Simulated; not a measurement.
# Yb4Mg4Pd3Bi, PBE: a self-consistent calculation at fixed positions

Program: an electronic-structure code (development build), plane waves with its own PAW datasets. The cell is a crystal's, with a point defect. It was generated, and needn't be a real material.

## Input

Lengths are in Å, energies in eV and positions fractional. Keys for the starting density, mixing and convergence are left out.

```yaml
crystal:
  lattice:
    - [7.221918, 0.03402, 0.03414]
    - [0.01979, 4.327307, -0.02177]
    - [0.039808, -0.043638, 8.865879]
  atoms:
    - { symbol: Yb, position: [0.025437, 0.248581, 0.679447] }
    - { symbol: Yb, position: [0.471561, 0.687194, 0.17131] }
    - { symbol: Yb, position: [0.516938, 0.239525, 0.816858] }
    - { symbol: Yb, position: [0.965214, 0.775902, 0.301725] }
    - { symbol: Mg, position: [0.137551, 0.228182, 0.052556] }
    - { symbol: Mg, position: [0.364692, 0.745294, 0.556256] }
    - { symbol: Mg, position: [0.634458, 0.274905, 0.460389] }
    - { symbol: Mg, position: [0.841135, 0.756642, 0.941616] }
    - { symbol: Pd, position: [0.292508, 0.256731, 0.380818] }
    - { symbol: Pd, position: [0.233354, 0.758423, 0.848333] }
    - { symbol: Pd, position: [0.746847, 0.198521, 0.134277] }
    - { symbol: Bi, position: [0.735324, 0.73002, 0.628734] }
kpoints:
  mp_grid: { grid: [3, 4, 2], shift: [0.0, 0.0, 0.5] }
magnetization:
  spin_polarized: false
scf:
  occupations: { method: fermi_dirac }
  lower_state_search: "off"
hamiltonian:
  pseudopotentials: { kind: paw }
  xc: pbe
basis:
  ecutwfc: 420
```

## Result

- Free energy: -96196.2370 eV per cell, -8016.3531 eV per atom (its zero depends on the PAW datasets)
- Energy extrapolated to zero smearing: -96195.9661 eV per cell
- Valence electrons: 205
- k-points at the start of the run: 12
- Spin: not polarised

Electrons near each atom are the smooth valence density's integral over a sphere (radii in Å: Yb 1.40, Mg 1.40, Pd 1.40, Bi 1.40). The spheres may overlap, only waves up to 11 Å⁻¹ are summed, and the values aren't ionic charges.

| Atom | Electrons |
|---|---|
| Yb 1 | 22.05 |
| Yb 2 | 22.01 |
| Yb 3 | 22.06 |
| Yb 4 | 22.00 |
| Mg 5 | 8.94 |
| Mg 6 | 9.12 |
| Mg 7 | 9.19 |
| Mg 8 | 9.02 |
| Pd 9 | 17.27 |
| Pd 10 | 17.28 |
| Pd 11 | 17.28 |
| Bi 12 | 13.24 |

Long-wave Fourier components of the smooth valence density, as its integral over the cell times exp(-iG·r), in electrons:

| h k l | d, Å | Re | Im |
|---|---|---|---|
| 0 0 1 | 8.865 | 2.01 | 0.51 |
| 1 0 0 | 7.221 | -5.77 | -2.44 |
| 1 0 1 | 5.625 | -1.65 | 5.06 |
| 1 0 -1 | 5.574 | -14.8 | 2.43 |
| 0 0 2 | 4.433 | -31.8 | -3.10 |
| 0 1 0 | 4.327 | 0.50 | -4.71 |
| 0 1 -1 | 3.904 | -15.4 | 3.85 |
| 0 1 1 | 3.873 | 22.3 | 6.88 |
| 1 0 2 | 3.793 | 20.1 | -0.74 |
| 1 0 -2 | 3.762 | -31.2 | 3.67 |
| 1 1 0 | 3.727 | 11.8 | 8.31 |
| 1 -1 0 | 3.696 | 9.88 | -0.94 |
| 2 0 0 | 3.611 | 14.9 | 5.69 |
| 1 1 -1 | 3.441 | 5.44 | 9.07 |

This state isn't known to be the ground state.
